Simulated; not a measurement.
# ReP6Sr2, PBE: a self-consistent calculation at fixed positions

Program: an electronic-structure code (development build), plane waves with its own PAW datasets. The cell is disordered. It was generated, and needn't be a real material.

## Input

Lengths are in Å, energies in eV and positions fractional. Keys for the starting density, mixing and convergence are left out.

```yaml
crystal:
  lattice:
    - [4.810959, -0.167885, -0.077213]
    - [0.756471, 5.423595, 0.454825]
    - [1.434576, 0.314704, 6.942498]
  atoms:
    - { symbol: Re, position: [0.921297, 0.270487, 0.793787] }
    - { symbol: P, position: [0.226759, 0.58961, 0.546438] }
    - { symbol: P, position: [0.476323, 0.137554, 0.657343] }
    - { symbol: P, position: [0.023194, 0.998706, 0.510777] }
    - { symbol: P, position: [0.666241, 0.722626, 0.568975] }
    - { symbol: P, position: [0.42977, 0.529303, 0.867116] }
    - { symbol: P, position: [0.918388, 0.416389, 0.391574] }
    - { symbol: Sr, position: [0.865593, 0.729156, 0.026944] }
    - { symbol: Sr, position: [0.484774, 0.219693, 0.233886] }
kpoints:
  mp_grid: { grid: [4, 4, 3], shift: [0.0, 0.0, 0.0] }
magnetization:
  spin_polarized: false
scf:
  occupations: { method: fermi_dirac }
  lower_state_search: "off"
hamiltonian:
  pseudopotentials: { kind: paw }
  xc: pbe
basis:
  ecutwfc: 420
```

## Result

- Free energy: -22488.2727 eV per cell, -2498.6970 eV per atom (its zero depends on the PAW datasets)
- Energy extrapolated to zero smearing: -22488.1765 eV per cell
- Valence electrons: 65
- k-points at the start of the run: 26
- Spin: not polarised

Electrons near each atom are the smooth valence density's integral over a sphere (radii in Å: Re 1.40, P 1.39, Sr 1.40). The spheres may overlap, only waves up to 11 Å⁻¹ are summed, and the values aren't ionic charges.

| Atom | Electrons |
|---|---|
| Re 1 | 13.45 |
| P 2 | 4.75 |
| P 3 | 4.44 |
| P 4 | 4.76 |
| P 5 | 4.81 |
| P 6 | 4.57 |
| P 7 | 4.76 |
| Sr 8 | 8.15 |
| Sr 9 | 8.18 |

Long-wave Fourier components of the smooth valence density, as its integral over the cell times exp(-iG·r), in electrons:

| h k l | d, Å | Re | Im |
|---|---|---|---|
| 0 0 1 | 6.908 | -1.80 | 10.2 |
| 0 1 0 | 5.415 | -5.58 | -10.7 |
| 1 0 0 | 4.718 | 6.73 | 8.77 |
| 0 1 1 | 4.577 | 1.59 | -0.75 |
| 1 0 1 | 4.252 | -0.72 | 13.7 |
| 0 1 -1 | 4.004 | -6.03 | 3.04 |
| 1 1 0 | 3.699 | -1.83 | -0.16 |
| 1 1 1 | 3.623 | 9.86 | 8.33 |
| 1 0 -1 | 3.617 | 4.71 | -3.15 |
| 0 0 2 | 3.454 | -3.00 | 1.52 |
| 1 -1 0 | 3.431 | -1.22 | -0.26 |
| 1 -1 1 | 3.121 | -9.80 | -5.10 |
| 0 1 2 | 3.112 | 5.38 | 14.5 |
| 1 0 2 | 3.048 | 2.62 | 5.50 |

This state isn't known to be the ground state.
